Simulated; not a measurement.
# Cu4Sc4O8, PBE +U: a self-consistent calculation at fixed positions

Program: an electronic-structure code (development build), plane waves with its own PAW datasets. The cell matches entry 4000162 of the Crystallography Open Database, at 1.012 times its volume per atom.

## Input

Lengths are in Å, energies in eV and positions fractional. Keys for the starting density, mixing and convergence are left out.

```yaml
crystal:
  lattice:
    - [3.23087019, 0.0, 11.44990199]
    - [-1.6154351, 2.7980127, 0.0]
    - [3.23087019, 0.0, -11.44990199]
  atoms:
    - { symbol: Cu, position: [0.29165, 0.6667, 0.04165] }
    - { symbol: Cu, position: [0.79165, 0.6667, 0.54165] }
    - { symbol: Cu, position: [0.2083, 0.3333, 0.4583] }
    - { symbol: Cu, position: [0.7083, 0.3333, 0.9583] }
    - { symbol: Sc, position: [0.0, 0.0, 0.0] }
    - { symbol: Sc, position: [0.5, 0.0, 0.5] }
    - { symbol: Sc, position: [0.25, 0.0, 0.75] }
    - { symbol: Sc, position: [0.75, 0.0, 0.25] }
    - { symbol: O, position: [0.211415, 0.6667, 0.121885] }
    - { symbol: O, position: [0.711415, 0.6667, 0.621885] }
    - { symbol: O, position: [0.128065, 0.3333, 0.538535] }
    - { symbol: O, position: [0.628065, 0.3333, 0.038535] }
    - { symbol: O, position: [0.371885, 0.6667, 0.961415] }
    - { symbol: O, position: [0.871885, 0.6667, 0.461415] }
    - { symbol: O, position: [0.288585, 0.3334, 0.378115] }
    - { symbol: O, position: [0.788585, 0.3334, 0.878115] }
kpoints:
  mp_grid: { grid: [4, 6, 4], shift: [0.0, 0.5, 0.0] }
magnetization:
  spin_polarized: true
scf:
  occupations: { method: fermi_dirac }
hamiltonian:
  pseudopotentials: { kind: paw }
  xc: pbe
  hubbard:
    projectors: all-electron-ortho-atomic
    sites: [{ species: Cu, l: d, u_eff: 4.2 }]
basis:
  ecutwfc: 420
```

## Result

- Free energy: -39599.2669 eV per cell, -2474.9542 eV per atom (its zero depends on the PAW datasets)
- Energy extrapolated to zero smearing: -39599.2669 eV per cell
- Valence electrons: 168
- k-points at the start of the run: 48
- Spin: collinear, with every site's spin moment under 0.01 μB

Electrons near each atom are the smooth valence density's integral over a sphere (radii in Å: Cu 1.40, Sc 1.40, O 0.95). The spheres may overlap, only waves up to 11 Å⁻¹ are summed, and the values aren't ionic charges.

| Atom | Electrons |
|---|---|
| Cu 1 | 19.00 |
| Cu 2 | 19.00 |
| Cu 3 | 19.00 |
| Cu 4 | 19.00 |
| Sc 5 | 9.92 |
| Sc 6 | 9.92 |
| Sc 7 | 9.92 |
| Sc 8 | 9.92 |
| O 9 | 5.76 |
| O 10 | 5.76 |
| O 11 | 5.76 |
| O 12 | 5.76 |
| O 13 | 5.76 |
| O 14 | 5.76 |
| O 15 | 5.76 |
| O 16 | 5.76 |

Long-wave Fourier components of the smooth valence density, as its integral over the cell times exp(-iG·r), in electrons:

| h k l | d, Å | Re | Im |
|---|---|---|---|
| 2 0 -2 | 5.725 | -14.3 | 0.00 |
| 4 0 -4 | 2.862 | 59.6 | 0.00 |
| 1 -1 1 | 2.798 | -21.8 | -0.01 |
| 1 0 1 | 2.798 | -21.8 | -0.01 |
| 0 1 0 | 2.798 | -21.8 | 0.00 |
| 0 1 -2 | 2.718 | -63.6 | 0.02 |
| 2 -1 0 | 2.718 | 63.6 | 0.02 |
| 0 0 2 | 2.718 | 63.6 | 0.02 |
| 2 0 0 | 2.718 | -63.6 | -0.02 |
| 1 1 -1 | 2.718 | 63.6 | 0.00 |
| 1 -1 -1 | 2.718 | -63.6 | 0.00 |
| 1 1 -3 | 2.514 | 41.2 | -0.01 |
| 3 -1 -1 | 2.514 | 41.2 | 0.01 |
| 1 0 -3 | 2.514 | 41.2 | 0.00 |

This state isn't known to be the ground state.
